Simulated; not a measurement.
# Se6Al4, PBE: a self-consistent calculation at fixed positions

Program: an electronic-structure code (development build), plane waves with its own PAW datasets. The cell is a slab in vacuum. It was generated, and needn't be a real material.

## Input

Lengths are in Å, energies in eV and positions fractional. Keys for the starting density, mixing and convergence are left out.

```yaml
crystal:
  lattice:
    - [6.625988, 0.0, 0.0]
    - [-2.988166, 5.779113, 0.0]
    - [0.0, 0.0, 20.40227678]
  atoms:
    - { symbol: Se, position: [0.874989, 0.236096, 0.45056797] }
    - { symbol: Se, position: [0.875602, 0.579415, 0.59455922] }
    - { symbol: Se, position: [0.188287, 0.889639, 0.44443737] }
    - { symbol: Se, position: [0.196304, 0.236554, 0.59131589] }
    - { symbol: Se, position: [0.546935, 0.585195, 0.4452861] }
    - { symbol: Se, position: [0.554877, 0.92219, 0.59068191] }
    - { symbol: Al, position: [0.528875, 0.907351, 0.40544078] }
    - { symbol: Al, position: [0.858023, 0.237777, 0.55461363] }
    - { symbol: Al, position: [0.203339, 0.243822, 0.40821909] }
    - { symbol: Al, position: [0.532895, 0.583871, 0.55522945] }
kpoints:
  mp_grid: { grid: [3, 3, 1], shift: [0.0, 0.0, 0.0] }
magnetization:
  spin_polarized: false
scf:
  occupations: { method: fermi_dirac }
hamiltonian:
  pseudopotentials: { kind: paw }
  xc: pbe
basis:
  ecutwfc: 420
```

## Result

- Free energy: -34967.3917 eV per cell, -3496.7392 eV per atom (its zero depends on the PAW datasets)
- Energy extrapolated to zero smearing: -34967.3105 eV per cell
- Valence electrons: 108
- k-points at the start of the run: 5
- Spin: not polarised

Electrons near each atom are the smooth valence density's integral over a sphere (radii in Å: Se 1.40, Al 1.40). The spheres may overlap, only waves up to 11 Å⁻¹ are summed, and the values aren't ionic charges.

| Atom | Electrons |
|---|---|
| Se 1 | 15.34 |
| Se 2 | 15.06 |
| Se 3 | 15.01 |
| Se 4 | 15.02 |
| Se 5 | 15.29 |
| Se 6 | 15.20 |
| Al 7 | 2.13 |
| Al 8 | 2.82 |
| Al 9 | 2.10 |
| Al 10 | 2.49 |

Long-wave Fourier components of the smooth valence density, as its integral over the cell times exp(-iG·r), in electrons:

| h k l | d, Å | Re | Im |
|---|---|---|---|
| 0 0 1 | 20.402 | -94.9 | 9.39 |
| 0 0 2 | 10.201 | 60.7 | -12.4 |
| 0 0 3 | 6.801 | -17.8 | 5.89 |
| 1 0 0 | 5.886 | 1.43 | 2.85 |
| 0 1 0 | 5.779 | 1.38 | -0.14 |
| 1 0 1 | 5.655 | -3.58 | -1.60 |
| 1 0 -1 | 5.655 | 0.97 | -3.74 |
| 1 -1 0 | 5.607 | 1.26 | 4.43 |
| 0 1 1 | 5.560 | 0.29 | -0.64 |
| 0 1 -1 | 5.560 | -2.60 | 1.05 |
| 1 -1 1 | 5.407 | -1.03 | -4.59 |
| 1 -1 -1 | 5.407 | -1.10 | -3.80 |
| 0 0 4 | 5.101 | -20.2 | 8.96 |
| 1 0 2 | 5.098 | 4.47 | 0.78 |

This state isn't known to be the ground state.
